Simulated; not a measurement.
# Hf4O4S4, r2SCAN: a self-consistent calculation at fixed positions

Program: an electronic-structure code (development build), plane waves with its own PAW datasets. The cell is a slab in vacuum. It was generated, and needn't be a real material.

## Input

Lengths are in Å, energies in eV and positions fractional. Keys for the starting density, mixing and convergence are left out.

```yaml
crystal:
  lattice:
    - [3.612016, 0.0, 0.0]
    - [-0.008206, -3.622656, 0.0]
    - [0.0, 0.0, 23.237708]
  atoms:
    - { symbol: Hf, position: [0.496237, 0.003728, 0.133462] }
    - { symbol: Hf, position: [0.492523, 0.017344, 0.403517] }
    - { symbol: Hf, position: [0.028955, 0.498247, 0.018392] }
    - { symbol: Hf, position: [0.988764, 0.520179, 0.296983] }
    - { symbol: O, position: [0.02076, 0.018518, 0.076932] }
    - { symbol: O, position: [0.017427, 0.040909, 0.348496] }
    - { symbol: O, position: [0.494146, 0.487578, 0.072974] }
    - { symbol: O, position: [0.527215, 0.51131, 0.349047] }
    - { symbol: S, position: [0.557978, 0.032082, 0.253168] }
    - { symbol: S, position: [0.468221, 0.032062, 0.523481] }
    - { symbol: S, position: [0.996577, 0.523989, 0.182121] }
    - { symbol: S, position: [0.039086, 0.522111, 0.454657] }
kpoints:
  mp_grid: { grid: [5, 5, 1], shift: [0.5, 0.5, 0.0] }
magnetization:
  spin_polarized: false
scf:
  occupations: { method: fermi_dirac }
  lower_state_search: "off"
hamiltonian:
  pseudopotentials: { kind: paw }
  xc: r2scan
basis:
  ecutwfc: 500
```

## Result

- Free energy: -68844.0173 eV per cell, -5737.0014 eV per atom (its zero depends on the PAW datasets)
- Energy extrapolated to zero smearing: -68843.9439 eV per cell
- Valence electrons: 152
- k-points at the start of the run: 13
- Spin: not polarised

Electrons near each atom are the smooth valence density's integral over a sphere (radii in Å: Hf 1.40, O 0.95, S 1.32). The spheres may overlap, only waves up to 11 Å⁻¹ are summed, and the values aren't ionic charges.

| Atom | Electrons |
|---|---|
| Hf 1 | 23.78 |
| Hf 2 | 23.89 |
| Hf 3 | 23.68 |
| Hf 4 | 24.08 |
| O 5 | 5.77 |
| O 6 | 5.85 |
| O 7 | 5.77 |
| O 8 | 5.85 |
| S 9 | 5.56 |
| S 10 | 4.90 |
| S 11 | 5.49 |
| S 12 | 5.29 |

Long-wave Fourier components of the smooth valence density, as the integral over the cell of the density times exp(-iG·r), in electrons:

| h k l | d, Å | Re | Im |
|---|---|---|---|
| 0 0 1 | 23.238 | 8.59 | -88.7 |
| 0 0 2 | 11.619 | 13.6 | 5.72 |
| 0 0 3 | 7.746 | 27.4 | -39.8 |
| 0 0 4 | 5.809 | -12.5 | -22.8 |
| 0 0 5 | 4.647 | -1.25 | 2.21 |
| 0 0 6 | 3.873 | 7.92 | 6.70 |
| 0 1 0 | 3.623 | -0.01 | -2.58 |
| 1 0 0 | 3.612 | -0.24 | -4.17 |
| 0 1 1 | 3.579 | -17.9 | -2.91 |
| 0 1 -1 | 3.579 | -17.1 | 4.10 |
| 1 0 1 | 3.569 | 18.3 | 0.35 |
| 1 0 -1 | 3.569 | 16.2 | -6.02 |
| 0 1 2 | 3.458 | 1.14 | -10.5 |
| 0 1 -2 | 3.458 | 0.79 | 4.48 |

This state isn't known to be the ground state.
